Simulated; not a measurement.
# CsCrCl3, a composed functional: a self-consistent calculation at fixed positions

Program: an electronic-structure code (development build), plane waves with its own PAW datasets. The cell is a known structure type with other elements put in, at an estimated volume. It was generated, and needn't be a real material.

## Input

Lengths are in Å, energies in eV and positions fractional. Keys for the starting density, mixing and convergence are left out.

```yaml
crystal:
  lattice:
    - [5.071297, 0.0, 0.0]
    - [0.0, 5.071297, 0.0]
    - [0.0, 0.0, 5.071297]
  atoms:
    - { symbol: Cs, position: [0.0, 0.0, 0.0], spin: 0.0 }
    - { symbol: Cr, position: [0.5, 0.5, 0.5], spin: 3.0 }
    - { symbol: Cl, position: [0.0, 0.5, 0.5], spin: 0.0 }
    - { symbol: Cl, position: [0.5, 0.0, 0.5], spin: 0.0 }
    - { symbol: Cl, position: [0.5, 0.5, 0.0], spin: 0.0 }
kpoints:
  mp_grid: { grid: [2, 2, 2], shift: [0, 0, 0] }
magnetization:
  spin_polarized: true
scf:
  occupations: { method: gaussian, width: 0.0135 }
hamiltonian:
  pseudopotentials: { kind: paw }
  xc:
    exchange: pbe
    correlation: pbe
    exx: { coeff: 0.424, omega: 0.251 }
basis:
  ecutwfc: 420
```

## Result

The hybrid ran on the mesh above. Its free energy and density were then corrected to a 4×4×4 mesh, by adding the change that a PBE run showed between the two meshes.

- Free energy: -12306.1537 eV per cell, -2461.2307 eV per atom (its zero depends on the PAW datasets)
- Valence electrons: 44
- Spin: collinear
- Total spin moment of the cell: about 4.0 μB

Electrons near each atom are the smooth valence density's integral over a sphere (radii in Å: Cs 1.40, Cr 1.40, Cl 1.28). The spheres may overlap, only waves up to 11 Å⁻¹ are summed, and the values aren't ionic charges. The spin moments are the program's own, from other spheres that don't overlap.

| Atom | Electrons | Spin moment, μB |
|---|---|---|
| Cs 1 | 6.71 | 0.00 |
| Cr 2 | 12.79 | 3.60 |
| Cl 3 | 6.29 | 0.01 |
| Cl 4 | 6.31 | 0.04 |
| Cl 5 | 6.29 | 0.01 |

Long-wave Fourier components of the smooth valence density, as its integral over the cell times exp(-iG·r), in electrons:

| h k l | d, Å | Re | Im |
|---|---|---|---|
| 0 0 1 | 5.071 | -11.4 | 0.00 |
| 0 1 0 | 5.071 | -11.3 | 0.00 |
| 1 0 0 | 5.071 | -11.4 | 0.00 |
| 0 1 1 | 3.586 | 9.85 | 0.00 |
| 0 1 -1 | 3.586 | 9.85 | 0.00 |
| 1 0 1 | 3.586 | 9.92 | 0.00 |
| 1 0 -1 | 3.586 | 9.92 | 0.00 |
| 1 1 0 | 3.586 | 9.85 | 0.00 |
| 1 -1 0 | 3.586 | 9.85 | 0.00 |
| 1 1 1 | 2.928 | 3.92 | 0.00 |
| 1 1 -1 | 2.928 | 3.92 | 0.00 |
| 1 -1 1 | 2.928 | 3.92 | 0.00 |
| 1 -1 -1 | 2.928 | 3.92 | 0.00 |
| 0 0 2 | 2.536 | 18.3 | 0.00 |

A later search on this cell and these settings reached a state 11 meV per atom lower, so the state above isn't the ground state.
